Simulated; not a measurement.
# S6P2Hg2, PBE: a self-consistent calculation at fixed positions

Program: an electronic-structure code (development build), plane waves with its own PAW datasets. The cell matches entry 1537461 of the Crystallography Open Database, at 0.989 times its volume per atom.

## Input

Lengths are in Å, energies in eV and positions fractional. Keys for the starting density, mixing and convergence are left out.

```yaml
crystal:
  lattice:
    - [6.22973, 0.0, 0.0]
    - [-3.039345, 5.44942, 0.0]
    - [-1.920236, -1.950468, 6.551879]
  atoms:
    - { symbol: S, position: [0.0761, 0.3345, 0.1901] }
    - { symbol: S, position: [0.9239, 0.6655, 0.8099] }
    - { symbol: S, position: [0.2883, 0.2543, 0.7368] }
    - { symbol: S, position: [0.7117, 0.7457, 0.2632] }
    - { symbol: S, position: [0.5024, 0.1401, 0.2804] }
    - { symbol: S, position: [0.4976, 0.8599, 0.7196] }
    - { symbol: P, position: [0.4546, 0.4375, 0.3312] }
    - { symbol: P, position: [0.5454, 0.5625, 0.6688] }
    - { symbol: Hg, position: [0.8822, 0.2511, 0.661] }
    - { symbol: Hg, position: [0.1178, 0.7489, 0.339] }
kpoints:
  mp_grid: { grid: [4, 4, 3], shift: [0.0, 0.5, 0.0] }
magnetization:
  spin_polarized: false
scf:
  occupations: { method: gaussian, width: 0.2399 }
  lower_state_search: "off"
hamiltonian:
  pseudopotentials: { kind: paw }
  xc: pbe
basis:
  ecutwfc: 420
```

## Result

- Free energy: -34552.3741 eV per cell, -3455.2374 eV per atom (its zero depends on the PAW datasets)
- Energy extrapolated to zero smearing: -34552.3741 eV per cell
- Valence electrons: 86
- k-points at the start of the run: 24
- Spin: not polarised

Electrons near each atom are the smooth valence density's integral over a sphere (radii in Å: S 1.32, P 1.39, Hg 1.40). The spheres may overlap, only waves up to 11 Å⁻¹ are summed, and the values aren't ionic charges.

| Atom | Electrons |
|---|---|
| S 1 | 5.43 |
| S 2 | 5.43 |
| S 3 | 5.46 |
| S 4 | 5.46 |
| S 5 | 5.42 |
| S 6 | 5.42 |
| P 7 | 5.52 |
| P 8 | 5.52 |
| Hg 9 | 18.56 |
| Hg 10 | 18.56 |

Long-wave Fourier components of the smooth valence density, as the integral over the cell of the density times exp(-iG·r), in electrons:

| h k l | d, Å | Re | Im |
|---|---|---|---|
| 0 0 1 | 6.552 | -21.8 | 0.00 |
| 1 -1 0 | 5.348 | -13.4 | 0.00 |
| 0 1 0 | 5.223 | -5.66 | 0.00 |
| 1 0 0 | 5.050 | 15.0 | 0.00 |
| 1 0 -1 | 4.999 | 10.5 | 0.00 |
| 0 1 -1 | 4.807 | -20.3 | 0.00 |
| 1 -1 -1 | 4.367 | 25.5 | 0.00 |
| 1 -1 1 | 3.950 | -7.74 | 0.00 |
| 0 1 1 | 3.612 | 18.7 | 0.00 |
| 1 0 1 | 3.430 | -18.8 | 0.00 |
| 1 0 -2 | 3.382 | -18.1 | 0.00 |
| 0 0 2 | 3.276 | -29.2 | 0.00 |
| 0 1 -2 | 3.219 | 25.9 | 0.00 |
| 1 1 -1 | 3.148 | -29.6 | 0.00 |

This state isn't known to be the ground state.
